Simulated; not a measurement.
# CsBi, PBE0 with spin-orbit coupling: a self-consistent calculation at fixed positions

Program: an electronic-structure code (development build), plane waves with its own PAW datasets. The cell is a known structure type with other elements put in, then strained and with its atoms displaced. It was generated, and needn't be a real material.

## Input

Lengths are in Å, energies in eV and positions fractional. Keys for the starting density, mixing and convergence are left out.

```yaml
crystal:
  lattice:
    - [4.410879, 0.020563, -0.107238]
    - [0.020563, 4.594467, -0.04029]
    - [-0.107238, -0.04029, 4.406789]
  atoms:
    - { symbol: Cs, position: [0.004269, 0.99034, 0.008487] }
    - { symbol: Bi, position: [0.50279, 0.499812, 0.505489] }
kpoints:
  mp_grid: { grid: [2, 2, 2], shift: [0, 0, 0] }
magnetization:
  noncollinear: true
  spin_orbit: true
scf:
  occupations: { method: fermi_dirac }
hamiltonian:
  pseudopotentials: { kind: paw_fr }
  xc: pbe0
basis:
  ecutwfc: 420
```

## Result

The hybrid ran on the mesh above. Its free energy and density were then corrected to a 4×4×4 mesh, by adding the change that a PBE run showed between the two meshes.

- Free energy: -18083.0141 eV per cell, -9041.5070 eV per atom (its zero depends on the PAW datasets)
- Valence electrons: 24
- k-points at the start of the run: 8
- Spin: spinor wavefunctions, with every site's spin moment under 0.01 μB

Electrons near each atom are the smooth valence density's integral over a sphere (radii in Å: Cs 1.40, Bi 1.40). The spheres may overlap, only waves up to 11 Å⁻¹ are summed, and the values aren't ionic charges.

| Atom | Electrons |
|---|---|
| Cs 1 | 6.70 |
| Bi 2 | 12.84 |

Long-wave Fourier components of the smooth valence density, as its integral over the cell times exp(-iG·r), in electrons:

| h k l | d, Å | Re | Im |
|---|---|---|---|
| 0 1 0 | 4.594 | -5.81 | 0.31 |
| 1 0 0 | 4.407 | -5.75 | 0.05 |
| 0 0 1 | 4.402 | -5.75 | 0.10 |
| 0 1 -1 | 3.207 | 11.8 | 0.68 |
| 1 1 0 | 3.194 | 11.8 | -0.03 |
| 1 0 -1 | 3.193 | 11.8 | 0.23 |
| 1 -1 0 | 3.167 | 11.6 | -0.44 |
| 0 1 1 | 3.151 | 11.6 | -0.25 |
| 1 0 1 | 3.042 | 11.1 | -0.66 |
| 1 1 -1 | 2.645 | -4.51 | 0.07 |
| 1 -1 -1 | 2.599 | -4.46 | -0.18 |
| 1 -1 1 | 2.543 | -4.41 | 0.06 |
| 1 1 1 | 2.529 | -4.38 | 0.29 |
| 0 2 0 | 2.297 | 6.90 | 0.17 |

This state isn't known to be the ground state.
